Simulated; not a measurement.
# Se2CrKAg4Nd4N2, RPBE: a self-consistent calculation at fixed positions

Program: an electronic-structure code (development build), plane waves with its own PAW datasets. The cell is a stack of two films. It was generated, and needn't be a real material.

## Input

Lengths are in Å, energies in eV and positions fractional. Keys for the starting density, mixing and convergence are left out.

```yaml
crystal:
  lattice:
    - [7.784042, 0.01964, -0.020779]
    - [0.474987, 3.790447, 0.00407]
    - [-0.033385, 0.017572, 12.443566]
  atoms:
    - { symbol: Se, position: [0.511113, 0.410848, 0.069596] }
    - { symbol: Se, position: [0.899353, 0.709282, 0.14594] }
    - { symbol: Cr, position: [0.646183, 0.275619, 0.201945] }
    - { symbol: K, position: [0.190592, 0.015601, 0.101899] }
    - { symbol: Ag, position: [0.795833, 0.736729, 0.733013] }
    - { symbol: Ag, position: [0.282663, 0.770331, 0.535172] }
    - { symbol: Ag, position: [0.102655, 0.738335, 0.863315] }
    - { symbol: Ag, position: [0.534868, 0.785505, 0.404253] }
    - { symbol: Nd, position: [0.661333, 0.288804, 0.571188] }
    - { symbol: Nd, position: [0.127579, 0.207347, 0.685899] }
    - { symbol: Nd, position: [0.276782, 0.268024, 0.340858] }
    - { symbol: Nd, position: [0.774139, 0.346965, 0.922734] }
    - { symbol: "N", position: [0.969607, 0.85564, 0.456963] }
    - { symbol: "N", position: [0.467479, 0.802012, 0.812407] }
kpoints:
  mp_grid: { grid: [3, 5, 2], shift: [0.5, 0.0, 0.5] }
magnetization:
  spin_polarized: false
scf:
  occupations: { method: methfessel_paxton, width: 0.0236 }
  lower_state_search: "off"
hamiltonian:
  pseudopotentials: { kind: paw }
  xc: rpbe
basis:
  ecutwfc: 420
```

## Result

- Free energy: -76387.9385 eV per cell, -5456.2813 eV per atom (its zero depends on the PAW datasets)
- Energy extrapolated to zero smearing: -76387.9385 eV per cell
- Valence electrons: 197
- k-points at the start of the run: 15
- Spin: not polarised

Electrons near each atom are the smooth valence density's integral over a sphere (radii in Å: Se 1.40, Cr 1.40, K 1.40, Ag 1.40, Nd 1.40, N 1.02). The spheres may overlap, only waves up to 11 Å⁻¹ are summed, and the values aren't ionic charges.

| Atom | Electrons |
|---|---|
| Se 1 | 15.50 |
| Se 2 | 14.95 |
| Cr 3 | 13.45 |
| K 4 | 7.96 |
| Ag 5 | 18.17 |
| Ag 6 | 18.20 |
| Ag 7 | 18.06 |
| Ag 8 | 18.22 |
| Nd 9 | 11.48 |
| Nd 10 | 11.53 |
| Nd 11 | 11.56 |
| Nd 12 | 11.52 |
| N 13 | 4.26 |
| N 14 | 4.24 |

Long-wave Fourier components of the smooth valence density, as its integral over the cell times exp(-iG·r), in electrons:

| h k l | d, Å | Re | Im |
|---|---|---|---|
| 0 0 1 | 12.443 | -4.11 | 5.10 |
| 1 0 0 | 7.721 | -7.76 | 7.27 |
| 1 0 -1 | 6.577 | 18.9 | -10.6 |
| 1 0 1 | 6.544 | 18.0 | 46.1 |
| 0 0 2 | 6.222 | 1.35 | -9.00 |
| 1 0 -2 | 4.858 | -32.7 | -14.3 |
| 1 0 2 | 4.831 | -6.58 | -18.4 |
| 0 0 3 | 4.148 | -26.6 | -19.8 |
| 2 0 0 | 3.861 | -11.6 | -18.0 |
| 0 1 0 | 3.789 | -8.45 | 27.6 |
| 2 0 -1 | 3.693 | 8.22 | 17.2 |
| 2 0 1 | 3.681 | 18.6 | -20.3 |
| 1 0 -3 | 3.663 | -16.3 | -11.5 |
| 1 0 3 | 3.645 | -6.29 | 8.29 |

A later search on this cell and these settings reached a state 1.1 meV per atom lower, so the state above isn't the ground state.
